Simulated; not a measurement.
# AuY, r2SCAN: a self-consistent calculation at fixed positions

Program: an electronic-structure code (development build), plane waves with its own PAW datasets. The cell is strained, with displaced atoms. It was generated, and needn't be a real material.

## Input

Lengths are in Å, energies in eV and positions fractional. Keys for the starting density, mixing and convergence are left out.

```yaml
crystal:
  lattice:
    - [3.600199, -0.093422, 0.033878]
    - [-0.093422, 3.59065, 0.005741]
    - [0.033878, 0.005741, 3.722694]
  atoms:
    - { symbol: Au, position: [0.942391, 0.02926, 0.99336] }
    - { symbol: "Y", position: [0.520692, 0.467254, 0.516324] }
kpoints:
  mp_grid: { grid: [5, 5, 5], shift: [0.0, 0.0, 0.0] }
magnetization:
  spin_polarized: false
scf:
  occupations: { method: methfessel_paxton, width: 0.0631 }
  lower_state_search: "off"
hamiltonian:
  pseudopotentials: { kind: paw }
  xc: r2scan
basis:
  ecutwfc: 500
```

## Result

- Free energy: -17024.9889 eV per cell, -8512.4944 eV per atom (its zero depends on the PAW datasets)
- Energy extrapolated to zero smearing: -17024.9889 eV per cell
- Valence electrons: 30
- k-points at the start of the run: 63
- Spin: not polarised

Electrons near each atom are the smooth valence density's integral over a sphere (radii in Å: Au 1.40, Y 1.40). The spheres may overlap, only waves up to 11 Å⁻¹ are summed, and the values aren't ionic charges.

| Atom | Electrons |
|---|---|
| Au 1 | 17.92 |
| Y 2 | 8.79 |

Long-wave Fourier components of the smooth valence density, as its integral over the cell times exp(-iG·r), in electrons:

| h k l | d, Å | Re | Im |
|---|---|---|---|
| 0 0 1 | 3.722 | 7.40 | 1.25 |
| 1 0 0 | 3.596 | 6.45 | 5.65 |
| 0 1 0 | 3.587 | 7.18 | -3.78 |
| 1 0 1 | 2.611 | 13.6 | 3.00 |
| 1 -1 0 | 2.608 | 12.8 | 3.85 |
| 0 1 1 | 2.588 | 14.2 | -0.98 |
| 0 1 -1 | 2.578 | 13.8 | -0.95 |
| 1 0 -1 | 2.562 | 13.7 | 3.02 |
| 1 1 0 | 2.476 | 13.5 | 2.01 |
| 1 -1 1 | 2.147 | 3.43 | 5.73 |
| 1 -1 -1 | 2.125 | 3.51 | 4.46 |
| 1 1 1 | 2.076 | 4.07 | 1.69 |
| 1 1 -1 | 2.047 | 4.15 | 0.44 |
| 0 0 2 | 1.861 | 8.49 | 0.04 |

This state isn't known to be the ground state.
